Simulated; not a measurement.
# YO4P2PdAg2, PBEsol: a self-consistent calculation at fixed positions

Program: an electronic-structure code (development build), plane waves with its own PAW datasets. The cell is a stack of two films. It was generated, and needn't be a real material.

## Input

Lengths are in Å, energies in eV and positions fractional. Keys for the starting density, mixing and convergence are left out.

```yaml
crystal:
  lattice:
    - [6.021746, 0.000103, -2.9e-05]
    - [1.769954, -4.25643, 0.000164]
    - [-3.8e-05, -0.000313, 7.71511]
  atoms:
    - { symbol: "Y", position: [0.414193, 0.91535, 0.259788] }
    - { symbol: O, position: [0.771251, 0.707628, 0.331055] }
    - { symbol: O, position: [0.072003, 0.094556, 0.204034] }
    - { symbol: P, position: [0.262464, 0.476934, 0.420189] }
    - { symbol: P, position: [0.595097, 0.324895, 0.098473] }
    - { symbol: Pd, position: [0.042643, 0.930411, 0.878717] }
    - { symbol: O, position: [0.216919, 0.831609, 0.651892] }
    - { symbol: O, position: [0.716811, 0.103232, 0.753997] }
    - { symbol: Ag, position: [0.23565, 0.331169, 0.652187] }
    - { symbol: Ag, position: [0.709433, 0.600319, 0.756187] }
kpoints:
  mp_grid: { grid: [3, 4, 3], shift: [0.5, 0.5, 0.5] }
magnetization:
  spin_polarized: true
scf:
  occupations: { method: fermi_dirac, width: 0.1077 }
hamiltonian:
  pseudopotentials: { kind: paw }
  xc: pbesol
basis:
  ecutwfc: 420
```

## Result

- Free energy: -29455.7389 eV per cell, -2945.5739 eV per atom (its zero depends on the PAW datasets)
- Energy extrapolated to zero smearing: -29455.5830 eV per cell
- Valence electrons: 101
- k-points at the start of the run: 18
- Spin: collinear, with every site's spin moment under 0.01 μB

Electrons near each atom are the smooth valence density's integral over a sphere (radii in Å: Y 1.40, O 0.95, P 1.39, Pd 1.40, Ag 1.40). The spheres may overlap, only waves up to 11 Å⁻¹ are summed, and the values aren't ionic charges.

| Atom | Electrons |
|---|---|
| Y 1 | 9.41 |
| O 2 | 5.37 |
| O 3 | 5.46 |
| P 4 | 4.98 |
| P 5 | 3.89 |
| Pd 6 | 17.13 |
| O 7 | 5.45 |
| O 8 | 5.41 |
| Ag 9 | 18.33 |
| Ag 10 | 17.81 |

Long-wave Fourier components of the smooth valence density, as its integral over the cell times exp(-iG·r), in electrons:

| h k l | d, Å | Re | Im |
|---|---|---|---|
| 0 0 1 | 7.715 | -2.70 | 29.3 |
| 1 0 0 | 5.560 | 7.68 | -7.20 |
| 1 0 -1 | 4.511 | 10.8 | 1.38 |
| 1 0 1 | 4.511 | 5.34 | 20.4 |
| 1 1 0 | 4.260 | -2.04 | -9.76 |
| 0 1 0 | 4.256 | 4.84 | 5.93 |
| 0 0 2 | 3.858 | -36.8 | -1.39 |
| 1 1 1 | 3.730 | 14.5 | -0.07 |
| 1 1 -1 | 3.729 | 24.1 | -6.08 |
| 0 1 1 | 3.727 | 14.3 | -5.40 |
| 0 1 -1 | 3.727 | 12.9 | 14.0 |
| 1 0 -2 | 3.170 | 21.1 | -18.2 |
| 1 0 2 | 3.169 | -12.0 | -1.56 |
| 2 1 0 | 2.890 | 22.8 | 2.11 |

This state isn't known to be the ground state.
